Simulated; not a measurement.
# Cl2Bi2F8, r2SCAN with spin-orbit coupling: a self-consistent calculation at fixed positions

Program: an electronic-structure code (development build), plane waves with its own PAW datasets. The cell is a known structure type with other elements put in, at an estimated volume. It was generated, and needn't be a real material.

## Input

Lengths are in Å, energies in eV and positions fractional. Keys for the starting density, mixing and convergence are left out.

```yaml
crystal:
  lattice:
    - [0.0, 5.853559, 0.0]
    - [5.853559, 0.0, 0.0]
    - [2.926779, 2.926779, -5.302308]
  atoms:
    - { symbol: Cl, position: [0.5, 0.0, 0.0] }
    - { symbol: Cl, position: [0.0, 0.5, 0.0] }
    - { symbol: Bi, position: [0.75, 0.75, 0.5] }
    - { symbol: Bi, position: [0.25, 0.25, 0.5] }
    - { symbol: F, position: [0.53397, 0.03397, 0.24222] }
    - { symbol: F, position: [0.03397, 0.22381, 0.24222] }
    - { symbol: F, position: [0.22381, 0.72381, 0.24222] }
    - { symbol: F, position: [0.72381, 0.53397, 0.24222] }
    - { symbol: F, position: [0.96603, 0.77619, 0.75778] }
    - { symbol: F, position: [0.46603, 0.96603, 0.75778] }
    - { symbol: F, position: [0.27619, 0.46603, 0.75778] }
    - { symbol: F, position: [0.77619, 0.27619, 0.75778] }
kpoints:
  mp_grid: { grid: [4, 4, 4], shift: [0.0, 0.0, 0.5] }
magnetization:
  noncollinear: true
  spin_orbit: true
scf:
  occupations: { method: gaussian, width: 0.1027 }
hamiltonian:
  pseudopotentials: { kind: paw_fr }
  xc: r2scan
basis:
  ecutwfc: 500
```

## Result

- Free energy: -33384.9984 eV per cell, -2782.0832 eV per atom (its zero depends on the PAW datasets)
- Energy extrapolated to zero smearing: -33384.9929 eV per cell
- Valence electrons: 100
- k-points at the start of the run: 11
- Spin: spinor wavefunctions, with every site's spin moment under 0.01 μB

Electrons near each atom are the smooth valence density's integral over a sphere (radii in Å: Cl 1.28, Bi 1.40, F 0.96). The spheres may overlap, only waves up to 11 Å⁻¹ are summed, and the values aren't ionic charges.

| Atom | Electrons |
|---|---|
| Cl 1 | 6.67 |
| Cl 2 | 6.67 |
| Bi 3 | 12.62 |
| Bi 4 | 12.62 |
| F 5 | 6.71 |
| F 6 | 6.71 |
| F 7 | 6.71 |
| F 8 | 6.71 |
| F 9 | 6.71 |
| F 10 | 6.71 |
| F 11 | 6.71 |
| F 12 | 6.71 |

Long-wave Fourier components of the smooth valence density, as its integral over the cell times exp(-iG·r), in electrons:

| h k l | d, Å | Re | Im |
|---|---|---|---|
| 0 0 1 | 5.302 | -10.2 | 0.00 |
| 1 -1 0 | 4.139 | -4.08 | 0.00 |
| 1 1 1 | 4.139 | -4.08 | 0.00 |
| 1 -1 1 | 3.263 | -25.0 | 0.00 |
| 1 -1 -1 | 3.263 | -25.0 | 0.00 |
| 1 1 0 | 3.263 | -25.0 | 0.00 |
| 1 1 2 | 3.263 | -25.0 | 0.00 |
| 0 2 1 | 2.927 | 5.63 | 0.00 |
| 2 0 1 | 2.927 | 5.63 | 0.00 |
| 0 0 2 | 2.651 | -20.9 | 0.00 |
| 0 2 0 | 2.562 | -9.11 | 0.00 |
| 0 2 2 | 2.562 | -9.11 | 0.00 |
| 2 0 0 | 2.562 | -9.11 | 0.00 |
| 2 0 2 | 2.562 | -9.11 | 0.00 |

This state isn't known to be the ground state.
